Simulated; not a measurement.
# Cr4Sn8, PBE: a self-consistent calculation at fixed positions

Program: an electronic-structure code (development build), plane waves with its own PAW datasets. The cell is a slab in vacuum. It was generated, and needn't be a real material.

## Input

Lengths are in Å, energies in eV and positions fractional. Keys for the starting density, mixing and convergence are left out.

```yaml
crystal:
  lattice:
    - [5.547239, 0.0, 0.0]
    - [2.379374, 8.85526, 0.0]
    - [0.0, 0.0, 17.197741]
  atoms:
    - { symbol: Cr, position: [0.545688, 0.214494, 0.154091] }
    - { symbol: Cr, position: [0.849071, 0.743922, 0.158176] }
    - { symbol: Cr, position: [0.318216, 0.224904, 0.023475] }
    - { symbol: Cr, position: [0.09203, 0.727296, 0.01762] }
    - { symbol: Sn, position: [0.277422, 0.855919, 0.180475] }
    - { symbol: Sn, position: [0.135489, 0.172642, 0.162994] }
    - { symbol: Sn, position: [0.606809, 0.676269, 0.015334] }
    - { symbol: Sn, position: [0.764423, 0.337664, 0.019628] }
    - { symbol: Sn, position: [0.694463, 0.999107, 0.261597] }
    - { symbol: Sn, position: [0.717277, 0.003194, 0.066182] }
    - { symbol: Sn, position: [0.676027, 0.493697, 0.213159] }
    - { symbol: Sn, position: [0.172072, 0.504297, 0.107344] }
kpoints:
  mp_grid: { grid: [4, 2, 1], shift: [0.0, 0.0, 0.0] }
magnetization:
  spin_polarized: false
scf:
  occupations: { method: fermi_dirac }
  lower_state_search: "off"
hamiltonian:
  pseudopotentials: { kind: paw }
  xc: pbe
basis:
  ecutwfc: 420
```

## Result

- Free energy: -61693.4612 eV per cell, -5141.1218 eV per atom (its zero depends on the PAW datasets)
- Energy extrapolated to zero smearing: -61693.1718 eV per cell
- Valence electrons: 168
- k-points at the start of the run: 6
- Spin: not polarised

Electrons near each atom are the smooth valence density's integral over a sphere (radii in Å: Cr 1.40, Sn 1.40). The spheres may overlap, only waves up to 11 Å⁻¹ are summed, and the values aren't ionic charges.

| Atom | Electrons |
|---|---|
| Cr 1 | 13.51 |
| Cr 2 | 13.19 |
| Cr 3 | 13.12 |
| Cr 4 | 13.08 |
| Sn 5 | 12.16 |
| Sn 6 | 12.37 |
| Sn 7 | 12.20 |
| Sn 8 | 12.17 |
| Sn 9 | 12.14 |
| Sn 10 | 12.34 |
| Sn 11 | 12.09 |
| Sn 12 | 12.32 |

Long-wave Fourier components of the smooth valence density, as its integral over the cell times exp(-iG·r), in electrons:

| h k l | d, Å | Re | Im |
|---|---|---|---|
| 0 0 1 | 17.198 | 108 | -94.8 |
| 0 1 0 | 8.855 | 4.11 | -0.70 |
| 0 0 2 | 8.599 | 13.6 | -84.3 |
| 0 1 1 | 7.873 | -7.56 | -11.5 |
| 0 1 -1 | 7.873 | -5.31 | 9.27 |
| 0 1 2 | 6.169 | -18.7 | -1.25 |
| 0 1 -2 | 6.169 | -11.5 | -0.15 |
| 0 0 3 | 5.733 | -8.70 | -21.1 |
| 1 0 0 | 5.357 | -7.87 | 16.6 |
| 1 1 0 | 5.223 | -11.2 | 18.0 |
| 1 0 1 | 5.115 | 10.6 | 8.70 |
| 1 0 -1 | 5.115 | -13.2 | -2.75 |
| 1 1 1 | 4.998 | 2.54 | 19.8 |
| 1 1 -1 | 4.998 | -18.4 | 5.32 |

This state isn't known to be the ground state.
